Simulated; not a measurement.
# GeZr, r2SCAN: a self-consistent calculation at fixed positions

Program: an electronic-structure code (development build), plane waves with its own PAW datasets. The cell is a known structure type with other elements put in, at an estimated volume. It was generated, and needn't be a real material.

## Input

Lengths are in Å, energies in eV and positions fractional. Keys for the starting density, mixing and convergence are left out.

```yaml
crystal:
  lattice:
    - [0.0, 2.625368, 2.625368]
    - [2.625368, 0.0, 2.625368]
    - [2.625368, 2.625368, 0.0]
  atoms:
    - { symbol: Ge, position: [0.0, 0.0, 0.0] }
    - { symbol: Zr, position: [0.5, 0.5, 0.5] }
kpoints:
  mp_grid: { grid: [6, 6, 6], shift: [0.0, 0.0, 0.0] }
magnetization:
  spin_polarized: false
scf:
  occupations: { method: fermi_dirac }
  lower_state_search: "off"
hamiltonian:
  pseudopotentials: { kind: paw }
  xc: r2scan
basis:
  ecutwfc: 500
```

## Result

- Free energy: -8499.4058 eV per cell, -4249.7029 eV per atom (its zero depends on the PAW datasets)
- Energy extrapolated to zero smearing: -8499.3984 eV per cell
- Valence electrons: 26
- k-points at the start of the run: 16
- Spin: not polarised

Electrons near each atom are the smooth valence density's integral over a sphere (radii in Å: Ge 1.40, Zr 1.40). The spheres may overlap, only waves up to 11 Å⁻¹ are summed, and the values aren't ionic charges.

| Atom | Electrons |
|---|---|
| Ge 1 | 13.66 |
| Zr 2 | 10.25 |

Long-wave Fourier components of the smooth valence density, as its integral over the cell times exp(-iG·r), in electrons:

| h k l | d, Å | Re | Im |
|---|---|---|---|
| 0 1 0 | 3.031 | 3.83 | 0.00 |
| 1 0 0 | 3.031 | 3.83 | 0.00 |
| 1 1 1 | 3.031 | 3.83 | 0.00 |
| 0 0 1 | 3.031 | 3.83 | 0.00 |
| 0 1 1 | 2.625 | 13.9 | 0.00 |
| 1 0 1 | 2.625 | 13.9 | 0.00 |
| 1 1 0 | 2.625 | 13.9 | 0.00 |
| 1 -1 0 | 1.856 | 9.51 | 0.00 |
| 1 2 1 | 1.856 | 9.51 | 0.00 |
| 2 1 1 | 1.856 | 9.51 | 0.00 |
| 0 1 -1 | 1.856 | 9.51 | 0.00 |
| 1 0 -1 | 1.856 | 9.51 | 0.00 |
| 1 1 2 | 1.856 | 9.51 | 0.00 |
| 0 2 1 | 1.583 | 4.12 | 0.00 |

This state isn't known to be the ground state.
